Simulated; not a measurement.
# C6Ti2Ga2, PBE: a self-consistent calculation at fixed positions

Program: an electronic-structure code (development build), plane waves with its own PAW datasets. The cell is a known structure type with other elements put in, at an estimated volume. It was generated, and needn't be a real material.

## Input

Lengths are in Å, energies in eV and positions fractional. Keys for the starting density, mixing and convergence are left out.

```yaml
crystal:
  lattice:
    - [2.508494, 4.344839, 0.0]
    - [-2.508494, 4.344839, 0.0]
    - [0.0, -2.896555, 5.350749]
  atoms:
    - { symbol: C, position: [0.95163, 0.25, 0.75] }
    - { symbol: C, position: [0.54837, 0.95163, 0.75] }
    - { symbol: C, position: [0.25, 0.54837, 0.75] }
    - { symbol: C, position: [0.04837, 0.75, 0.25] }
    - { symbol: C, position: [0.45163, 0.04837, 0.25] }
    - { symbol: C, position: [0.75, 0.45163, 0.25] }
    - { symbol: Ti, position: [0.0, 0.0, 0.0] }
    - { symbol: Ti, position: [0.5, 0.5, 0.5] }
    - { symbol: Ga, position: [0.25, 0.25, 0.75] }
    - { symbol: Ga, position: [0.75, 0.75, 0.25] }
kpoints:
  mp_grid: { grid: [4, 4, 4], shift: [0.0, 0.0, 0.5] }
magnetization:
  spin_polarized: false
scf:
  occupations: { method: fermi_dirac }
  lower_state_search: "off"
hamiltonian:
  pseudopotentials: { kind: paw }
  xc: pbe
total_charge: 1
basis:
  ecutwfc: 420
```

## Result

- Free energy: -14045.6323 eV per cell, -1404.5632 eV per atom (its zero depends on the PAW datasets)
- Energy extrapolated to zero smearing: -14045.5493 eV per cell
- Valence electrons: 73
- k-points at the start of the run: 10
- Spin: not polarised

Electrons near each atom are the smooth valence density's integral over a sphere (radii in Å: C 1.06, Ti 1.40, Ga 1.40). The spheres may overlap, only waves up to 11 Å⁻¹ are summed, and the values aren't ionic charges.

| Atom | Electrons |
|---|---|
| C 1 | 4.04 |
| C 2 | 4.04 |
| C 3 | 4.04 |
| C 4 | 4.04 |
| C 5 | 4.04 |
| C 6 | 4.04 |
| Ti 7 | 11.01 |
| Ti 8 | 11.01 |
| Ga 9 | 15.22 |
| Ga 10 | 15.22 |

Long-wave Fourier components of the smooth valence density, as its integral over the cell times exp(-iG·r), in electrons:

| h k l | d, Å | Re | Im |
|---|---|---|---|
| 0 1 -1 | 3.821 | -5.51 | 0.00 |
| 1 1 0 | 3.821 | -5.51 | 0.00 |
| 1 0 -1 | 3.821 | -5.51 | 0.00 |
| 1 1 -2 | 2.948 | 34.0 | 0.00 |
| 0 1 1 | 2.948 | 34.0 | 0.00 |
| 1 0 1 | 2.948 | 34.0 | 0.00 |
| 0 0 2 | 2.675 | -16.2 | 0.00 |
| 1 2 -1 | 2.509 | 23.2 | 0.00 |
| 1 -1 0 | 2.509 | 23.2 | 0.00 |
| 2 1 -1 | 2.509 | 23.2 | 0.00 |
| 1 2 0 | 2.271 | -7.84 | 0.00 |
| 1 2 -2 | 2.271 | 7.84 | 0.00 |
| 1 -1 1 | 2.271 | -7.84 | 0.00 |
| 1 -1 -1 | 2.271 | 7.84 | 0.00 |

This state isn't known to be the ground state.
